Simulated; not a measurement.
# LiZnO, PBE: a self-consistent calculation at fixed positions

Program: an electronic-structure code (development build), plane waves with its own PAW datasets. The cell is a known structure type with other elements put in, then strained and with its atoms displaced. It was generated, and needn't be a real material.

## Input

Lengths are in Å, energies in eV and positions fractional. Keys for the starting density, mixing and convergence are left out.

```yaml
crystal:
  lattice:
    - [-0.017482, 2.652035, 2.577723]
    - [2.597372, -0.029067, 2.589308]
    - [2.59032, 2.656568, -0.022015]
  atoms:
    - { symbol: Li, position: [0.682414, 0.746183, 0.76199] }
    - { symbol: Zn, position: [0.288163, 0.218168, 0.270942] }
    - { symbol: O, position: [0.018231, 0.029834, 0.978431] }
kpoints:
  mp_grid: { grid: [6, 6, 6], shift: [0.0, 0.0, 0.5] }
magnetization:
  spin_polarized: false
scf:
  occupations: { method: fermi_dirac, width: 0.0578 }
  lower_state_search: "off"
hamiltonian:
  pseudopotentials: { kind: paw }
  xc: pbe
basis:
  ecutwfc: 420
```

## Result

- Free energy: -4091.0161 eV per cell, -1363.6720 eV per atom (its zero depends on the PAW datasets)
- Energy extrapolated to zero smearing: -4091.0099 eV per cell
- Valence electrons: 21
- k-points at the start of the run: 108
- Spin: not polarised

Electrons near each atom are the smooth valence density's integral over a sphere (radii in Å: Li 1.40, Zn 1.40, O 0.95). The spheres may overlap, only waves up to 11 Å⁻¹ are summed, and the values aren't ionic charges.

| Atom | Electrons |
|---|---|
| Li 1 | 3.09 |
| Zn 2 | 11.23 |
| O 3 | 5.55 |

Long-wave Fourier components of the smooth valence density, as its integral over the cell times exp(-iG·r), in electrons:

| h k l | d, Å | Re | Im |
|---|---|---|---|
| 0 1 0 | 3.045 | 6.06 | -7.29 |
| 0 0 1 | 3.034 | 3.50 | -5.92 |
| 1 0 0 | 3.027 | 1.67 | -7.04 |
| 1 1 1 | 3.001 | 6.53 | 5.82 |
| 1 0 1 | 2.669 | -4.85 | 2.34 |
| 0 1 1 | 2.603 | -5.43 | -0.65 |
| 1 1 0 | 2.594 | -5.44 | -1.63 |
| 0 1 -1 | 1.872 | 9.70 | 1.28 |
| 1 -1 0 | 1.872 | 9.45 | -1.85 |
| 1 1 2 | 1.855 | 9.76 | -1.46 |
| 2 1 1 | 1.848 | 9.01 | -2.11 |
| 1 0 -1 | 1.841 | 9.71 | -0.61 |
| 1 2 1 | 1.834 | 9.70 | -0.17 |
| 1 -1 1 | 1.611 | -1.30 | -2.80 |

This state isn't known to be the ground state.
